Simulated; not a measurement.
# Sb15Ca8, a composed functional: a self-consistent calculation at fixed positions

Program: an electronic-structure code (development build), plane waves with its own PAW datasets. The cell is a crystal's, with a point defect. It was generated, and needn't be a real material.

## Input

Lengths are in Å, energies in eV and positions fractional. Keys for the starting density, mixing and convergence are left out.

```yaml
crystal:
  lattice:
    - [8.827438, -0.078886, 0.022587]
    - [2.284798, -8.746596, -0.015801]
    - [-0.022416, -0.021545, -8.843031]
  atoms:
    - { symbol: Sb, position: [0.390223, 0.481166, 0.351021] }
    - { symbol: Sb, position: [0.386313, 0.504987, 0.920235] }
    - { symbol: Sb, position: [0.885794, 0.509376, 0.367272] }
    - { symbol: Sb, position: [0.870976, 0.529537, 0.920678] }
    - { symbol: Sb, position: [0.083412, 0.489972, 0.137818] }
    - { symbol: Sb, position: [0.136894, 0.487707, 0.609531] }
    - { symbol: Sb, position: [0.640274, 0.507851, 0.103497] }
    - { symbol: Sb, position: [0.646889, 0.503588, 0.645332] }
    - { symbol: Ca, position: [0.066708, 0.797748, 0.365863] }
    - { symbol: Ca, position: [0.084412, 0.790728, 0.874534] }
    - { symbol: Ca, position: [0.556133, 0.81546, 0.368109] }
    - { symbol: Ca, position: [0.518271, 0.762112, 0.873446] }
    - { symbol: Ca, position: [0.408391, 0.236431, 0.104696] }
    - { symbol: Ca, position: [0.394733, 0.188922, 0.619396] }
    - { symbol: Ca, position: [0.936023, 0.222548, 0.122749] }
    - { symbol: Ca, position: [0.921335, 0.194238, 0.614234] }
    - { symbol: Sb, position: [0.202569, 0.139133, 0.37053] }
    - { symbol: Sb, position: [0.688532, 0.127278, 0.376041] }
    - { symbol: Sb, position: [0.69954, 0.120462, 0.889668] }
    - { symbol: Sb, position: [0.326783, 0.859104, 0.114065] }
    - { symbol: Sb, position: [0.261236, 0.899372, 0.624741] }
    - { symbol: Sb, position: [0.751307, 0.867212, 0.122156] }
    - { symbol: Sb, position: [0.760798, 0.915973, 0.646541] }
kpoints:
  mp_grid: { grid: [2, 2, 2], shift: [0.0, 0.0, 0.0] }
magnetization:
  spin_polarized: false
scf:
  occupations: { method: fermi_dirac, width: 0.0924 }
  lower_state_search: "off"
hamiltonian:
  pseudopotentials: { kind: paw }
  xc: { exchange: r2scan, correlation: pbe }
basis:
  ecutwfc: 500
```

## Result

- Free energy: -112065.8702 eV per cell, -4872.4291 eV per atom (its zero depends on the PAW datasets)
- Energy extrapolated to zero smearing: -112065.7600 eV per cell
- Valence electrons: 305
- k-points at the start of the run: 8
- Spin: not polarised

Electrons near each atom are the smooth valence density's integral over a sphere (radii in Å: Sb 1.40, Ca 1.40). The spheres may overlap, only waves up to 11 Å⁻¹ are summed, and the values aren't ionic charges.

| Atom | Electrons |
|---|---|
| Sb 1 | 13.00 |
| Sb 2 | 13.19 |
| Sb 3 | 13.14 |
| Sb 4 | 13.25 |
| Sb 5 | 13.29 |
| Sb 6 | 13.02 |
| Sb 7 | 13.24 |
| Sb 8 | 12.99 |
| Ca 9 | 8.34 |
| Ca 10 | 8.37 |
| Ca 11 | 8.44 |
| Ca 12 | 8.61 |
| Ca 13 | 8.47 |
| Ca 14 | 8.43 |
| Ca 15 | 8.43 |
| Ca 16 | 8.39 |
| Sb 17 | 13.09 |
| Sb 18 | 13.07 |
| Sb 19 | 13.12 |
| Sb 20 | 13.18 |
| Sb 21 | 13.19 |
| Sb 22 | 13.07 |
| Sb 23 | 13.12 |

Long-wave Fourier components of the smooth valence density, as its integral over the cell times exp(-iG·r), in electrons:

| h k l | d, Å | Re | Im |
|---|---|---|---|
| 0 0 1 | 8.843 | 1.80 | -16.6 |
| 0 1 0 | 8.726 | -22.6 | 7.40 |
| 1 0 0 | 8.521 | -9.15 | 13.0 |
| 1 1 0 | 7.093 | -4.36 | 2.35 |
| 0 1 1 | 6.226 | -26.3 | 20.9 |
| 0 1 -1 | 6.196 | -10.6 | 9.85 |
| 1 0 -1 | 6.155 | -2.89 | 17.4 |
| 1 0 1 | 6.117 | -17.8 | 10.5 |
| 1 1 -1 | 5.536 | 12.3 | -14.1 |
| 1 1 1 | 5.530 | -0.13 | 15.8 |
| 1 -1 0 | 5.428 | -13.2 | 7.61 |
| 1 -1 -1 | 4.641 | -5.97 | 6.68 |
| 1 -1 1 | 4.612 | -5.15 | 1.50 |
| 0 0 2 | 4.421 | 10.8 | -14.2 |

This state isn't known to be the ground state.
